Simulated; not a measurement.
# Ag3Ca3As3, PBE: a self-consistent calculation at fixed positions

Program: an electronic-structure code (development build), plane waves with its own PAW datasets. The cell is strained, with displaced atoms. It was generated, and needn't be a real material.

## Input

Lengths are in Å, energies in eV and positions fractional. Keys for the starting density, mixing and convergence are left out.

```yaml
crystal:
  lattice:
    - [7.176902, -0.034303, -0.034544]
    - [-3.618158, 6.241709, 0.02534]
    - [-0.020475, 0.005522, 4.2947]
  atoms:
    - { symbol: Ag, position: [0.257338, 0.989054, 0.018194] }
    - { symbol: Ag, position: [0.753842, 0.717604, 0.025422] }
    - { symbol: Ag, position: [0.98857, 0.238052, 0.015528] }
    - { symbol: Ca, position: [0.537092, 0.987256, 0.494359] }
    - { symbol: Ca, position: [0.453723, 0.427035, 0.497238] }
    - { symbol: Ca, position: [0.9421, 0.527816, 0.556722] }
    - { symbol: As, position: [0.337527, 0.662887, 0.017839] }
    - { symbol: As, position: [0.709313, 0.358908, 0.938352] }
    - { symbol: As, position: [0.973771, 0.936672, 0.485348] }
kpoints:
  mp_grid: { grid: [3, 3, 4], shift: [0.5, 0.0, 0.0] }
magnetization:
  spin_polarized: false
scf:
  occupations: { method: fermi_dirac, width: 0.0126 }
  lower_state_search: "off"
hamiltonian:
  pseudopotentials: { kind: paw }
  xc: pbe
basis:
  ecutwfc: 420
```

## Result

- Free energy: -42794.5317 eV per cell, -4754.9480 eV per atom (its zero depends on the PAW datasets)
- Energy extrapolated to zero smearing: -42794.5317 eV per cell
- Valence electrons: 132
- k-points at the start of the run: 19
- Spin: not polarised

Electrons near each atom are the smooth valence density's integral over a sphere (radii in Å: Ag 1.40, Ca 1.40, As 1.40). The spheres may overlap, only waves up to 11 Å⁻¹ are summed, and the values aren't ionic charges.

| Atom | Electrons |
|---|---|
| Ag 1 | 18.07 |
| Ag 2 | 18.24 |
| Ag 3 | 18.03 |
| Ca 4 | 8.49 |
| Ca 5 | 8.49 |
| Ca 6 | 8.88 |
| As 7 | 14.11 |
| As 8 | 14.51 |
| As 9 | 14.07 |

Long-wave Fourier components of the smooth valence density, as the integral over the cell of the density times exp(-iG·r), in electrons:

| h k l | d, Å | Re | Im |
|---|---|---|---|
| 1 -1 0 | 6.243 | 6.79 | -8.89 |
| 0 1 0 | 6.224 | 4.28 | 5.65 |
| 1 0 0 | 6.192 | 11.2 | 7.51 |
| 0 0 1 | 4.295 | 36.0 | -1.41 |
| 1 -2 0 | 3.607 | 2.72 | -22.1 |
| 2 -1 0 | 3.588 | 16.7 | 15.1 |
| 1 1 0 | 3.578 | 11.5 | -25.3 |
| 1 -1 -1 | 3.554 | -9.89 | 10.0 |
| 1 0 -1 | 3.541 | 5.97 | -1.81 |
| 0 1 1 | 3.539 | 0.18 | -7.61 |
| 0 1 -1 | 3.531 | -10.4 | 5.52 |
| 1 -1 1 | 3.522 | -0.33 | -3.48 |
| 1 0 1 | 3.517 | -4.20 | -2.46 |
| 2 -2 0 | 3.122 | -1.16 | -5.94 |

This state isn't known to be the ground state.
